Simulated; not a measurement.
# LiPtGa2, PBE: a self-consistent calculation at fixed positions

Program: an electronic-structure code (development build), plane waves with its own PAW datasets. The cell is strained, with displaced atoms. It was generated, and needn't be a real material.

## Input

Lengths are in Å, energies in eV and positions fractional. Keys for the starting density, mixing and convergence are left out.

```yaml
crystal:
  lattice:
    - [0.041249, 3.03496, 3.002259]
    - [2.994196, 0.047203, 2.996304]
    - [2.985984, 3.020793, 0.055416]
  atoms:
    - { symbol: Li, position: [0.051698, 0.953148, 0.981676] }
    - { symbol: Pt, position: [0.521394, 0.538578, 0.467228] }
    - { symbol: Ga, position: [0.28176, 0.255423, 0.250089] }
    - { symbol: Ga, position: [0.770805, 0.738801, 0.732251] }
kpoints:
  mp_grid: { grid: [5, 5, 5], shift: [0.0, 0.5, 0.5] }
magnetization:
  spin_polarized: false
scf:
  occupations: { method: fermi_dirac }
  lower_state_search: "off"
hamiltonian:
  pseudopotentials: { kind: paw }
  xc: pbe
basis:
  ecutwfc: 420
```

## Result

- Free energy: -20295.7621 eV per cell, -5073.9405 eV per atom (its zero depends on the PAW datasets)
- Energy extrapolated to zero smearing: -20295.7428 eV per cell
- Valence electrons: 47
- k-points at the start of the run: 63
- Spin: not polarised

Electrons near each atom are the smooth valence density's integral over a sphere (radii in Å: Li 1.40, Pt 1.40, Ga 1.40). The spheres may overlap, only waves up to 11 Å⁻¹ are summed, and the values aren't ionic charges.

| Atom | Electrons |
|---|---|
| Li 1 | 3.31 |
| Pt 2 | 17.37 |
| Ga 3 | 12.41 |
| Ga 4 | 12.41 |

Long-wave Fourier components of the smooth valence density, as its integral over the cell times exp(-iG·r), in electrons:

| h k l | d, Å | Re | Im |
|---|---|---|---|
| 1 1 1 | 3.498 | -7.35 | 2.04 |
| 1 0 0 | 3.434 | -10.8 | 1.08 |
| 0 1 0 | 3.426 | -10.9 | 3.54 |
| 0 0 1 | 3.413 | -10.9 | -2.32 |
| 1 0 1 | 3.004 | -5.31 | 2.36 |
| 1 1 0 | 2.971 | -5.94 | -1.38 |
| 0 1 1 | 2.969 | -5.45 | -0.95 |
| 2 1 1 | 2.134 | 22.0 | -6.11 |
| 1 1 2 | 2.123 | 22.6 | 0.03 |
| 1 2 1 | 2.118 | 21.9 | -3.26 |
| 1 -1 0 | 2.100 | 22.1 | -2.76 |
| 0 1 -1 | 2.091 | 21.9 | -3.21 |
| 1 0 -1 | 2.083 | 21.6 | -6.01 |
| 2 1 2 | 1.826 | -6.79 | 0.92 |

This state isn't known to be the ground state.
